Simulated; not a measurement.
# Pt3Mg3AgNd2, a composed functional: a self-consistent calculation at fixed positions

Program: an electronic-structure code (development build), plane waves with its own PAW datasets. The cell is a crystal's, with a point defect. It was generated, and needn't be a real material.

## Input

Lengths are in Å, energies in eV and positions fractional. Keys for the starting density, mixing and convergence are left out.

```yaml
crystal:
  lattice:
    - [7.106946, 0.13312, -0.073037]
    - [-3.438188, 6.86186, 0.177788]
    - [-0.040139, 0.089648, 3.976483]
  atoms:
    - { symbol: Pt, position: [0.352527, 0.677748, 0.505464] }
    - { symbol: Pt, position: [0.659383, 0.33813, 0.506174] }
    - { symbol: Mg, position: [0.241407, 0.014166, 0.496164] }
    - { symbol: Mg, position: [0.755969, 0.759318, 0.500224] }
    - { symbol: Mg, position: [0.017355, 0.245863, 0.497873] }
    - { symbol: Pt, position: [0.00252, 0.996234, 0.001173] }
    - { symbol: Ag, position: [0.577451, 0.00711, 0.0054] }
    - { symbol: Nd, position: [0.427876, 0.429065, 0.012608] }
    - { symbol: Nd, position: [0.993878, 0.574262, 0.0033] }
kpoints:
  mp_grid: { grid: [3, 3, 5], shift: [0.5, 0.5, 0.0] }
magnetization:
  spin_polarized: false
scf:
  occupations: { method: fermi_dirac }
  lower_state_search: "off"
hamiltonian:
  pseudopotentials: { kind: paw }
  xc: { exchange: { b88: 0.62, rpbe: 0.38 }, correlation: pbesol }
basis:
  ecutwfc: 420
```

## Result

- Free energy: -65833.3229 eV per cell, -7314.8137 eV per atom (its zero depends on the PAW datasets)
- Energy extrapolated to zero smearing: -65832.6836 eV per cell
- Valence electrons: 131
- k-points at the start of the run: 23
- Spin: not polarised

Electrons near each atom are the smooth valence density's integral over a sphere (radii in Å: Pt 1.40, Mg 1.40, Ag 1.40, Nd 1.40). The spheres may overlap, only waves up to 11 Å⁻¹ are summed, and the values aren't ionic charges.

| Atom | Electrons |
|---|---|
| Pt 1 | 16.97 |
| Pt 2 | 16.99 |
| Mg 3 | 9.10 |
| Mg 4 | 9.07 |
| Mg 5 | 9.03 |
| Pt 6 | 17.05 |
| Ag 7 | 17.91 |
| Nd 8 | 11.64 |
| Nd 9 | 11.56 |

Long-wave Fourier components of the smooth valence density, as its integral over the cell times exp(-iG·r), in electrons:

| h k l | d, Å | Re | Im |
|---|---|---|---|
| 0 1 0 | 6.920 | 6.70 | -0.21 |
| 1 0 0 | 6.414 | -6.53 | 2.91 |
| 1 -1 0 | 6.229 | -0.78 | 1.30 |
| 0 0 1 | 3.973 | -4.84 | -0.80 |
| 1 1 0 | 3.934 | 15.8 | 0.62 |
| 1 -2 0 | 3.807 | 17.5 | 2.81 |
| 2 -1 0 | 3.551 | 26.4 | -6.76 |
| 0 1 1 | 3.512 | 15.9 | -0.59 |
| 0 2 0 | 3.460 | 15.1 | -0.41 |
| 1 -1 -1 | 3.409 | 1.71 | 2.28 |
| 0 1 -1 | 3.383 | 16.3 | 0.40 |
| 1 0 1 | 3.379 | 6.07 | 3.58 |
| 1 0 -1 | 3.376 | 6.65 | 3.41 |
| 1 -1 1 | 3.293 | 1.62 | 1.23 |

This state isn't known to be the ground state.
